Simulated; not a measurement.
# Ni2Se2, HSE06: a self-consistent calculation at fixed positions

Program: an electronic-structure code (development build), plane waves with its own PAW datasets. The cell is a known structure type with other elements put in, then strained and with its atoms displaced. It was generated, and needn't be a real material.

## Input

Lengths are in Å, energies in eV and positions fractional. Keys for the starting density, mixing and convergence are left out.

```yaml
crystal:
  lattice:
    - [4.819365, -0.002128, -0.00281]
    - [-0.001322, 2.991686, -0.000129]
    - [-0.003048, -0.000225, 5.220557]
  atoms:
    - { symbol: Ni, position: [0.247279, 0.476792, 0.688912] }
    - { symbol: Ni, position: [0.775177, 0.492261, 0.329216] }
    - { symbol: Se, position: [0.268579, 0.034293, 0.172822] }
    - { symbol: Se, position: [0.7875, 0.002861, 0.835107] }
kpoints:
  mp_grid: { grid: [3, 4, 2], shift: [0, 0, 0] }
magnetization:
  spin_polarized: false
scf:
  occupations: { method: fermi_dirac, width: 0.0217 }
hamiltonian:
  pseudopotentials: { kind: paw }
  xc: hse06
basis:
  ecutwfc: 420
```

## Result

The hybrid ran on the mesh above. Its free energy and density were then corrected to a 4×6×4 mesh, by adding the change that a PBE run showed between the two meshes.

- Free energy: -22613.3736 eV per cell, -5653.3434 eV per atom (its zero depends on the PAW datasets)
- Valence electrons: 68
- k-points at the start of the run: 14
- Spin: not polarised

Electrons near each atom are the smooth valence density's integral over a sphere (radii in Å: Ni 1.38, Se 1.40). The spheres may overlap, only waves up to 11 Å⁻¹ are summed, and the values aren't ionic charges.

| Atom | Electrons |
|---|---|
| Ni 1 | 17.11 |
| Ni 2 | 17.08 |
| Se 3 | 14.67 |
| Se 4 | 14.70 |

Long-wave Fourier components of the smooth valence density, as its integral over the cell times exp(-iG·r), in electrons:

| h k l | d, Å | Re | Im |
|---|---|---|---|
| 0 0 1 | 5.221 | -0.41 | 0.45 |
| 1 0 0 | 4.819 | 4.38 | -0.47 |
| 1 0 -1 | 3.543 | -6.33 | -2.87 |
| 1 0 1 | 3.539 | 5.45 | 0.79 |
| 0 1 0 | 2.992 | -5.79 | -5.17 |
| 0 0 2 | 2.610 | -26.3 | 2.36 |
| 0 1 -1 | 2.596 | 20.6 | 0.47 |
| 0 1 1 | 2.596 | 19.6 | -0.59 |
| 1 -1 0 | 2.543 | 2.03 | -0.04 |
| 1 1 0 | 2.541 | -4.14 | 0.13 |
| 2 0 0 | 2.410 | -40.7 | 9.61 |
| 1 0 -2 | 2.296 | 31.0 | -1.08 |
| 1 0 2 | 2.294 | -34.2 | 7.02 |
| 1 -1 -1 | 2.287 | 37.8 | -2.94 |

This state isn't known to be the ground state.
